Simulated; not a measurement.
# O8Fe2Ba2, a composed functional: a self-consistent calculation at fixed positions

Program: an electronic-structure code (development build), plane waves with its own PAW datasets. The cell is a known structure type with other elements put in, then strained and with its atoms displaced. It was generated, and needn't be a real material.

## Input

Lengths are in Å, energies in eV and positions fractional. Keys for the starting density, mixing and convergence are left out.

```yaml
crystal:
  lattice:
    - [-5.563714, -0.005874, 0.009427]
    - [-0.006851, -0.003019, 4.041698]
    - [0.004061, 7.098038, 2.015554]
  atoms:
    - { symbol: O, position: [0.970028, 0.074605, 0.840125] }
    - { symbol: O, position: [0.522267, 0.947406, 0.160513] }
    - { symbol: O, position: [0.320801, 0.647054, 0.65771] }
    - { symbol: O, position: [0.761065, 0.340269, 0.326831] }
    - { symbol: Fe, position: [0.992833, 0.661602, 0.814101] }
    - { symbol: Fe, position: [0.501512, 0.465624, 0.154734] }
    - { symbol: Ba, position: [0.508662, 0.145686, 0.698995] }
    - { symbol: Ba, position: [0.064436, 0.869749, 0.29292] }
    - { symbol: O, position: [0.762008, 0.690601, 0.579221] }
    - { symbol: O, position: [0.354045, 0.307724, 0.390761] }
    - { symbol: O, position: [0.198393, 0.517277, 0.076943] }
    - { symbol: O, position: [0.67326, 0.516447, 0.940936] }
kpoints:
  mp_grid: { grid: [3, 5, 3], shift: [0.0, 0.5, 0.5] }
magnetization:
  spin_polarized: false
scf:
  occupations: { method: fermi_dirac }
  lower_state_search: "off"
hamiltonian:
  pseudopotentials: { kind: paw }
  xc: { exchange: { rpw86: 0.27, pbe: 0.73 }, correlation: lyp }
basis:
  ecutwfc: 420
```

## Result

- Free energy: -25446.6537 eV per cell, -2120.5545 eV per atom (its zero depends on the PAW datasets)
- Energy extrapolated to zero smearing: -25446.3793 eV per cell
- Valence electrons: 100
- k-points at the start of the run: 23
- Spin: not polarised

Electrons near each atom are the smooth valence density's integral over a sphere (radii in Å: O 0.95, Fe 1.40, Ba 1.40). The spheres may overlap, only waves up to 11 Å⁻¹ are summed, and the values aren't ionic charges.

| Atom | Electrons |
|---|---|
| O 1 | 5.54 |
| O 2 | 5.50 |
| O 3 | 5.54 |
| O 4 | 5.47 |
| Fe 5 | 15.97 |
| Fe 6 | 17.06 |
| Ba 7 | 7.60 |
| Ba 8 | 7.43 |
| O 9 | 5.43 |
| O 10 | 5.57 |
| O 11 | 5.61 |
| O 12 | 5.56 |

Long-wave Fourier components of the smooth valence density, as its integral over the cell times exp(-iG·r), in electrons:

| h k l | d, Å | Re | Im |
|---|---|---|---|
| 0 0 1 | 7.099 | 10.6 | -0.49 |
| 1 0 0 | 5.564 | -6.47 | 1.52 |
| 1 0 -1 | 4.384 | 4.26 | -19.0 |
| 1 0 1 | 4.375 | -3.14 | 19.8 |
| 0 1 0 | 3.889 | -22.5 | 7.99 |
| 0 1 1 | 3.886 | -23.4 | 6.89 |
| 0 0 2 | 3.550 | -19.4 | -3.42 |
| 1 1 0 | 3.193 | 8.09 | 15.6 |
| 1 1 1 | 3.190 | 1.20 | -10.8 |
| 1 -1 -1 | 3.182 | -3.02 | 9.60 |
| 1 -1 0 | 3.182 | 6.88 | -15.4 |
| 0 1 -1 | 3.076 | 5.32 | -1.16 |
| 0 1 2 | 3.071 | 1.19 | 3.94 |
| 1 0 -2 | 2.995 | 1.86 | -25.2 |

This state isn't known to be the ground state.
